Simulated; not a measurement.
# S6Gd2Ba2Pd2, PBE: a self-consistent calculation at fixed positions

Program: an electronic-structure code (development build), plane waves with its own PAW datasets. The cell is a known structure type with other elements put in, then strained and with its atoms displaced. It was generated, and needn't be a real material.

## Input

Lengths are in Å, energies in eV and positions fractional. Keys for the starting density, mixing and convergence are left out.

```yaml
crystal:
  lattice:
    - [3.977056, 0.032541, -0.010756]
    - [1.934307, -6.815654, -0.044891]
    - [0.027214, -0.060001, -10.108478]
  atoms:
    - { symbol: S, position: [0.390008, 0.299003, 0.946618] }
    - { symbol: S, position: [0.681634, 0.711092, 0.444785] }
    - { symbol: S, position: [0.611351, 0.729059, 0.036159] }
    - { symbol: S, position: [0.309379, 0.310043, 0.549333] }
    - { symbol: Gd, position: [0.99191, 0.026383, 0.997123] }
    - { symbol: Gd, position: [0.051619, 0.999526, 0.488753] }
    - { symbol: Ba, position: [0.740799, 0.48058, 0.746517] }
    - { symbol: Ba, position: [0.257224, 0.503751, 0.239873] }
    - { symbol: S, position: [0.04391, 0.843942, 0.748019] }
    - { symbol: S, position: [0.917491, 0.162413, 0.242107] }
    - { symbol: Pd, position: [0.469352, 0.060867, 0.754396] }
    - { symbol: Pd, position: [0.520405, 0.938559, 0.251267] }
kpoints:
  mp_grid: { grid: [5, 3, 2], shift: [0.5, 0.5, 0.5] }
magnetization:
  spin_polarized: false
scf:
  occupations: { method: fermi_dirac }
  lower_state_search: "off"
hamiltonian:
  pseudopotentials: { kind: paw }
  xc: pbe
basis:
  ecutwfc: 420
```

## Result

- Free energy: -49925.8076 eV per cell, -4160.4840 eV per atom (its zero depends on the PAW datasets)
- Energy extrapolated to zero smearing: -49924.9766 eV per cell
- Valence electrons: 128
- k-points at the start of the run: 15
- Spin: not polarised

Electrons near each atom are the smooth valence density's integral over a sphere (radii in Å: S 1.32, Gd 1.40, Ba 1.40, Pd 1.40). The spheres may overlap, only waves up to 11 Å⁻¹ are summed, and the values aren't ionic charges.

| Atom | Electrons |
|---|---|
| S 1 | 5.38 |
| S 2 | 5.32 |
| S 3 | 5.27 |
| S 4 | 5.29 |
| Gd 5 | 15.87 |
| Gd 6 | 15.82 |
| Ba 7 | 7.41 |
| Ba 8 | 7.38 |
| S 9 | 5.37 |
| S 10 | 5.44 |
| Pd 11 | 17.27 |
| Pd 12 | 17.28 |

Long-wave Fourier components of the smooth valence density, as its integral over the cell times exp(-iG·r), in electrons:

| h k l | d, Å | Re | Im |
|---|---|---|---|
| 0 0 1 | 10.108 | 1.10 | -0.48 |
| 0 1 0 | 6.831 | 46.4 | -2.96 |
| 0 1 1 | 5.691 | 11.1 | -3.83 |
| 0 1 -1 | 5.629 | -9.62 | -1.64 |
| 0 0 2 | 5.054 | -8.87 | 3.07 |
| 0 1 2 | 4.086 | 2.15 | 2.59 |
| 0 1 -2 | 4.040 | 3.12 | -4.62 |
| 1 0 0 | 3.835 | -4.92 | -3.50 |
| 1 1 0 | 3.802 | -3.98 | -5.09 |
| 1 0 1 | 3.588 | -1.33 | 3.91 |
| 1 0 -1 | 3.583 | -2.78 | 4.65 |
| 1 1 1 | 3.568 | -1.77 | 2.23 |
| 1 1 -1 | 3.548 | 6.47 | 3.30 |
| 0 2 0 | 3.415 | 35.6 | -0.98 |

This state isn't known to be the ground state.
